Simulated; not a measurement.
# Ni3V, PBE: a self-consistent calculation at fixed positions

Program: an electronic-structure code (development build), plane waves with its own PAW datasets. The cell is a crystal's, with a point defect. It was generated, and needn't be a real material.

## Input

Lengths are in Å, energies in eV and positions fractional. Keys for the starting density, mixing and convergence are left out.

```yaml
crystal:
  lattice:
    - [0.01695, 3.693566, 0.090155]
    - [3.458112, 0.01695, 0.051665]
    - [1.684839, 1.763311, -3.424773]
  atoms:
    - { symbol: Ni, position: [0.494155, 0.502947, 0.99859] }
    - { symbol: Ni, position: [0.997094, 0.998006, 0.998774] }
    - { symbol: Ni, position: [0.758071, 0.240624, 0.509075] }
    - { symbol: V, position: [0.249511, 0.753903, 0.496877] }
kpoints:
  mp_grid: { grid: [5, 6, 5], shift: [0.0, 0.5, 0.0] }
magnetization:
  spin_polarized: false
scf:
  occupations: { method: fermi_dirac }
  lower_state_search: "off"
hamiltonian:
  pseudopotentials: { kind: paw }
  xc: pbe
basis:
  ecutwfc: 420
```

## Result

- Free energy: -20432.4586 eV per cell, -5108.1146 eV per atom (its zero depends on the PAW datasets)
- Energy extrapolated to zero smearing: -20432.4091 eV per cell
- Valence electrons: 67
- k-points at the start of the run: 75
- Spin: not polarised

Electrons near each atom are the smooth valence density's integral over a sphere (radii in Å: Ni 1.38, V 1.40). The spheres may overlap, only waves up to 11 Å⁻¹ are summed, and the values aren't ionic charges.

| Atom | Electrons |
|---|---|
| Ni 1 | 18.11 |
| Ni 2 | 18.11 |
| Ni 3 | 18.12 |
| V 4 | 12.60 |

Long-wave Fourier components of the smooth valence density, as the integral over the cell of the density times exp(-iG·r), in electrons:

| h k l | d, Å | Re | Im |
|---|---|---|---|
| 0 0 1 | 3.491 | 5.36 | 0.89 |
| 1 0 0 | 3.333 | 0.77 | 5.05 |
| 1 0 1 | 3.196 | -1.70 | -5.53 |
| 0 1 0 | 3.135 | 1.04 | -4.87 |
| 0 1 1 | 3.062 | -0.07 | 5.74 |
| 1 1 1 | 2.533 | 5.18 | 1.44 |
| 1 -1 0 | 2.512 | 5.22 | 1.91 |
| 1 1 0 | 2.108 | 38.6 | 0.49 |
| 1 -1 -1 | 2.052 | 37.7 | -0.04 |
| 1 -1 1 | 2.027 | 37.2 | -0.66 |
| 1 0 -1 | 2.015 | 0.15 | -4.99 |
| 1 1 2 | 1.998 | 36.8 | -0.14 |
| 0 1 -1 | 1.958 | -1.43 | 5.01 |
| 1 0 2 | 1.925 | 1.90 | 4.39 |

This state isn't known to be the ground state. Spin polarisation was switched off, and a magnetic state may lie much lower.
